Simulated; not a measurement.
# Rh2BaB2, PBE: a self-consistent calculation at fixed positions

Program: an electronic-structure code (development build), plane waves with its own PAW datasets. The cell matches entry 7209430 of the Crystallography Open Database, at 0.986 times its volume per atom.

## Input

Lengths are in Å, energies in eV and positions fractional. Keys for the starting density, mixing and convergence are left out.

```yaml
crystal:
  lattice:
    - [0.0, 3.896167, 0.0]
    - [3.896167, 0.0, 0.0]
    - [1.948084, 1.948084, -5.597941]
  atoms:
    - { symbol: Rh, position: [0.75, 0.25, 0.5] }
    - { symbol: Rh, position: [0.25, 0.75, 0.5] }
    - { symbol: Ba, position: [0.0, 0.0, 0.0] }
    - { symbol: B, position: [0.319, 0.319, 0.362] }
    - { symbol: B, position: [0.681, 0.681, 0.638] }
kpoints:
  mp_grid: { grid: [5, 5, 3], shift: [0.5, 0.5, 0.5] }
magnetization:
  spin_polarized: false
scf:
  occupations: { method: fermi_dirac }
  lower_state_search: "off"
hamiltonian:
  pseudopotentials: { kind: paw }
  xc: pbe
basis:
  ecutwfc: 420
```

## Result

- Free energy: -19069.5600 eV per cell, -3813.9120 eV per atom (its zero depends on the PAW datasets)
- Energy extrapolated to zero smearing: -19069.5291 eV per cell
- Valence electrons: 50
- k-points at the start of the run: 24
- Spin: not polarised

Electrons near each atom are the smooth valence density's integral over a sphere (radii in Å: Rh 1.40, Ba 1.40, B 1.15). The spheres may overlap, only waves up to 11 Å⁻¹ are summed, and the values aren't ionic charges.

| Atom | Electrons |
|---|---|
| Rh 1 | 16.75 |
| Rh 2 | 16.75 |
| Ba 3 | 7.41 |
| B 4 | 3.04 |
| B 5 | 3.04 |

Long-wave Fourier components of the smooth valence density, as its integral over the cell times exp(-iG·r), in electrons:

| h k l | d, Å | Re | Im |
|---|---|---|---|
| 0 0 1 | 5.598 | -25.6 | 0.00 |
| 0 1 0 | 3.680 | 3.20 | 0.00 |
| 0 1 1 | 3.680 | 3.20 | 0.00 |
| 1 0 1 | 3.680 | 3.20 | 0.00 |
| 1 0 0 | 3.680 | 3.20 | 0.00 |
| 0 0 2 | 2.799 | 22.4 | 0.00 |
| 1 1 1 | 2.755 | -14.6 | 0.00 |
| 1 -1 0 | 2.755 | -14.6 | 0.00 |
| 0 1 2 | 2.695 | 4.87 | 0.00 |
| 0 1 -1 | 2.695 | 4.87 | 0.00 |
| 1 0 2 | 2.695 | 4.87 | 0.00 |
| 1 0 -1 | 2.695 | 4.87 | 0.00 |
| 1 1 0 | 2.472 | 18.7 | 0.00 |
| 1 1 2 | 2.472 | 18.7 | 0.00 |

This state isn't known to be the ground state.
